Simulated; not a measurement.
# Br8Ta2, PBE: a self-consistent calculation at fixed positions

Program: an electronic-structure code (development build), plane waves with its own PAW datasets. The cell is a known structure type with other elements put in, then strained and with its atoms displaced. It was generated, and needn't be a real material.

## Input

Lengths are in Å, energies in eV and positions fractional. Keys for the starting density, mixing and convergence are left out.

```yaml
crystal:
  lattice:
    - [-0.025325, 7.18163, -0.026302]
    - [6.338497, -3.613053, 0.017482]
    - [-0.600909, 3.616538, -6.523389]
  atoms:
    - { symbol: Br, position: [0.188524, 0.210352, 0.837366] }
    - { symbol: Br, position: [0.812635, 0.793485, 0.160595] }
    - { symbol: Br, position: [0.284557, 0.749615, 0.176796] }
    - { symbol: Br, position: [0.71834, 0.230676, 0.807465] }
    - { symbol: Br, position: [0.281699, 0.746958, 0.703856] }
    - { symbol: Br, position: [0.24873, 0.258969, 0.30695] }
    - { symbol: Br, position: [0.723806, 0.258103, 0.300851] }
    - { symbol: Br, position: [0.774398, 0.750922, 0.693479] }
    - { symbol: Ta, position: [0.268334, 0.999468, 0.000587] }
    - { symbol: Ta, position: [0.720317, 0.001283, 0.995299] }
kpoints:
  mp_grid: { grid: [3, 3, 3], shift: [0.5, 0.5, 0.5] }
magnetization:
  spin_polarized: false
scf:
  occupations: { method: fermi_dirac }
  lower_state_search: "off"
hamiltonian:
  pseudopotentials: { kind: paw }
  xc: pbe
basis:
  ecutwfc: 420
```

## Result

- Free energy: -42138.7449 eV per cell, -4213.8745 eV per atom (its zero depends on the PAW datasets)
- Energy extrapolated to zero smearing: -42138.7385 eV per cell
- Valence electrons: 82
- k-points at the start of the run: 14
- Spin: not polarised

Electrons near each atom are the smooth valence density's integral over a sphere (radii in Å: Br 1.40, Ta 1.40). The spheres may overlap, only waves up to 11 Å⁻¹ are summed, and the values aren't ionic charges.

| Atom | Electrons |
|---|---|
| Br 1 | 6.14 |
| Br 2 | 6.14 |
| Br 3 | 6.14 |
| Br 4 | 6.17 |
| Br 5 | 6.16 |
| Br 6 | 6.12 |
| Br 7 | 6.12 |
| Br 8 | 6.14 |
| Ta 9 | 11.15 |
| Ta 10 | 11.16 |

Long-wave Fourier components of the smooth valence density, as its integral over the cell times exp(-iG·r), in electrons:

| h k l | d, Å | Re | Im |
|---|---|---|---|
| 0 0 1 | 6.510 | 24.9 | 0.57 |
| 0 1 0 | 6.300 | 24.5 | -0.04 |
| 1 -1 1 | 5.755 | -3.66 | 0.05 |
| 1 0 0 | 5.700 | -2.33 | -0.14 |
| 1 0 1 | 5.532 | -2.94 | -0.14 |
| 1 -1 0 | 5.529 | -2.90 | 0.28 |
| 0 1 -1 | 4.747 | 22.3 | -0.55 |
| 0 1 1 | 4.335 | 17.6 | 1.65 |
| 1 -1 2 | 3.655 | -0.54 | -0.07 |
| 1 0 -1 | 3.626 | -0.30 | -0.82 |
| 2 -1 1 | 3.591 | -14.3 | -0.34 |
| 1 -2 1 | 3.579 | -1.72 | -0.96 |
| 1 1 0 | 3.552 | -1.08 | 0.90 |
| 1 0 2 | 3.497 | -0.90 | -0.69 |

This state isn't known to be the ground state.
